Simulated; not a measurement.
# WFeSb2O6, r2SCAN +U: a self-consistent calculation at fixed positions

Program: an electronic-structure code (development build), plane waves with its own PAW datasets. The cell is a known structure type with other elements put in, at an estimated volume. It was generated, and needn't be a real material.

## Input

Lengths are in Å, energies in eV and positions fractional. Keys for the starting density, mixing and convergence are left out.

```yaml
crystal:
  lattice:
    - [-2.72713, 2.72713, 3.850396]
    - [2.72713, -2.72713, 3.850396]
    - [2.72713, 2.72713, -3.850396]
  atoms:
    - { symbol: W, position: [0.0, 0.0, 0.0] }
    - { symbol: Fe, position: [0.5, 0.5, 0.0] }
    - { symbol: Sb, position: [0.75, 0.25, 0.5] }
    - { symbol: Sb, position: [0.25, 0.75, 0.5] }
    - { symbol: O, position: [0.24, 0.238, 0.478] }
    - { symbol: O, position: [0.238, 0.76, 0.998] }
    - { symbol: O, position: [0.76, 0.762, 0.522] }
    - { symbol: O, position: [0.762, 0.24, 0.002] }
    - { symbol: O, position: [0.236, 0.236, 0.0] }
    - { symbol: O, position: [0.764, 0.764, 0.0] }
kpoints:
  mp_grid: { grid: [4, 4, 5], shift: [0.5, 0.5, 0.0] }
magnetization:
  spin_polarized: false
scf:
  occupations: { method: fermi_dirac }
  lower_state_search: "off"
hamiltonian:
  pseudopotentials: { kind: paw }
  xc: r2scan
  hubbard:
    projectors: all-electron-ortho-atomic
    sites: [{ species: Fe, l: d, u_eff: 3.12 }]
basis:
  ecutwfc: 500
```

## Result

- Free energy: -31285.3822 eV per cell, -3128.5382 eV per atom (its zero depends on the PAW datasets)
- Energy extrapolated to zero smearing: -31285.3093 eV per cell
- Valence electrons: 96
- k-points at the start of the run: 40
- Spin: not polarised

Electrons near each atom are the smooth valence density's integral over a sphere (radii in Å: W 1.40, Fe 1.40, Sb 1.40, O 0.95). The spheres may overlap, only waves up to 11 Å⁻¹ are summed, and the values aren't ionic charges.

| Atom | Electrons |
|---|---|
| W 1 | 14.59 |
| Fe 2 | 16.10 |
| Sb 3 | 12.69 |
| Sb 4 | 12.69 |
| O 5 | 5.82 |
| O 6 | 5.82 |
| O 7 | 5.82 |
| O 8 | 5.82 |
| O 9 | 5.84 |
| O 10 | 5.84 |

Eigenvalues of the Hubbard occupation matrices (for one spin):

- Fe 2 3d: 0.15 0.15 0.98 0.98 0.98

Long-wave Fourier components of the smooth valence density, as its integral over the cell times exp(-iG·r), in electrons:

| h k l | d, Å | Re | Im |
|---|---|---|---|
| 0 1 0 | 4.451 | -1.12 | 0.00 |
| 0 1 -1 | 4.451 | -1.12 | 0.00 |
| 1 0 0 | 4.451 | -1.12 | 0.00 |
| 1 0 -1 | 4.451 | -1.12 | 0.00 |
| 0 0 1 | 3.857 | 11.2 | 0.00 |
| 1 -1 0 | 3.857 | 11.2 | 0.00 |
| 1 1 -1 | 3.850 | 11.3 | 0.00 |
| 1 -1 1 | 2.727 | 25.1 | 0.00 |
| 1 -1 -1 | 2.727 | 25.1 | 0.00 |
| 0 2 -1 | 2.725 | 25.1 | 0.00 |
| 1 1 0 | 2.725 | 25.1 | 0.00 |
| 1 1 -2 | 2.725 | 25.1 | 0.00 |
| 2 0 -1 | 2.725 | 25.1 | 0.00 |
| 0 1 1 | 2.325 | -5.04 | 0.00 |

This state isn't known to be the ground state.
